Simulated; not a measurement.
# V2Cl4, PBE +U: a self-consistent calculation at fixed positions

Program: an electronic-structure code (development build), plane waves with its own PAW datasets. The cell is a known structure type with other elements put in, at an estimated volume. It was generated, and needn't be a real material.

## Input

Lengths are in Å, energies in eV and positions fractional. Keys for the starting density, mixing and convergence are left out.

```yaml
crystal:
  lattice:
    - [5.91059753, 0.0, 0.0]
    - [0.0, 5.91059753, 0.0]
    - [0.0, 0.0, 3.88534119]
  atoms:
    - { symbol: V, position: [0.0, 0.0, 0.0], spin: 3.0 }
    - { symbol: V, position: [0.5, 0.5, 0.5], spin: 3.0 }
    - { symbol: Cl, position: [0.304, 0.304, 0.0] }
    - { symbol: Cl, position: [0.696, 0.696, 0.0] }
    - { symbol: Cl, position: [0.804, 0.196, 0.5] }
    - { symbol: Cl, position: [0.196, 0.804, 0.5] }
kpoints:
  mp_grid: { grid: [3, 3, 5], shift: [0.5, 0.5, 0.5] }
magnetization:
  spin_polarized: true
scf:
  occupations: { method: gaussian, width: 0.0285 }
hamiltonian:
  pseudopotentials: { kind: paw }
  xc: pbe
  hubbard:
    projectors: all-electron-ortho-atomic
    sites: [{ species: V, l: d, u_eff: 6.63 }]
basis:
  ecutwfc: 420
```

## Result

- Free energy: -10145.7404 eV per cell, -1690.9567 eV per atom (its zero depends on the PAW datasets)
- Energy extrapolated to zero smearing: -10145.7404 eV per cell
- Valence electrons: 54
- k-points at the start of the run: 9
- Spin: collinear
- Total spin moment of the cell: about 6.0 μB

Electrons near each atom are the smooth valence density's integral over a sphere (radii in Å: V 1.40, Cl 1.28). The spheres may overlap, only waves up to 11 Å⁻¹ are summed, and the values aren't ionic charges. The spin moments are the program's own, from other spheres that don't overlap.

| Atom | Electrons | Spin moment, μB |
|---|---|---|
| V 1 | 11.73 | 2.57 |
| V 2 | 11.73 | 2.57 |
| Cl 3 | 6.31 | -0.01 |
| Cl 4 | 6.31 | -0.01 |
| Cl 5 | 6.31 | -0.01 |
| Cl 6 | 6.31 | -0.01 |

Long-wave Fourier components of the smooth valence density, as the integral over the cell of the density times exp(-iG·r), in electrons:

| h k l | d, Å | Re | Im |
|---|---|---|---|
| 1 1 0 | 4.179 | 21.9 | 0.00 |
| 1 -1 0 | 4.179 | 21.9 | 0.00 |
| 0 1 1 | 3.247 | 12.2 | 0.00 |
| 0 1 -1 | 3.247 | 12.2 | 0.00 |
| 1 0 1 | 3.247 | 12.2 | 0.00 |
| 1 0 -1 | 3.247 | 12.2 | 0.00 |
| 0 2 0 | 2.955 | 5.78 | 0.00 |
| 2 0 0 | 2.955 | 5.78 | 0.00 |
| 1 1 1 | 2.846 | -11.6 | 0.00 |
| 1 1 -1 | 2.846 | -11.6 | 0.00 |
| 1 -1 1 | 2.846 | 11.6 | 0.00 |
| 1 -1 -1 | 2.846 | 11.6 | 0.00 |
| 1 2 0 | 2.643 | 6.83 | 0.00 |
| 1 -2 0 | 2.643 | -6.83 | 0.00 |

This state isn't known to be the ground state.
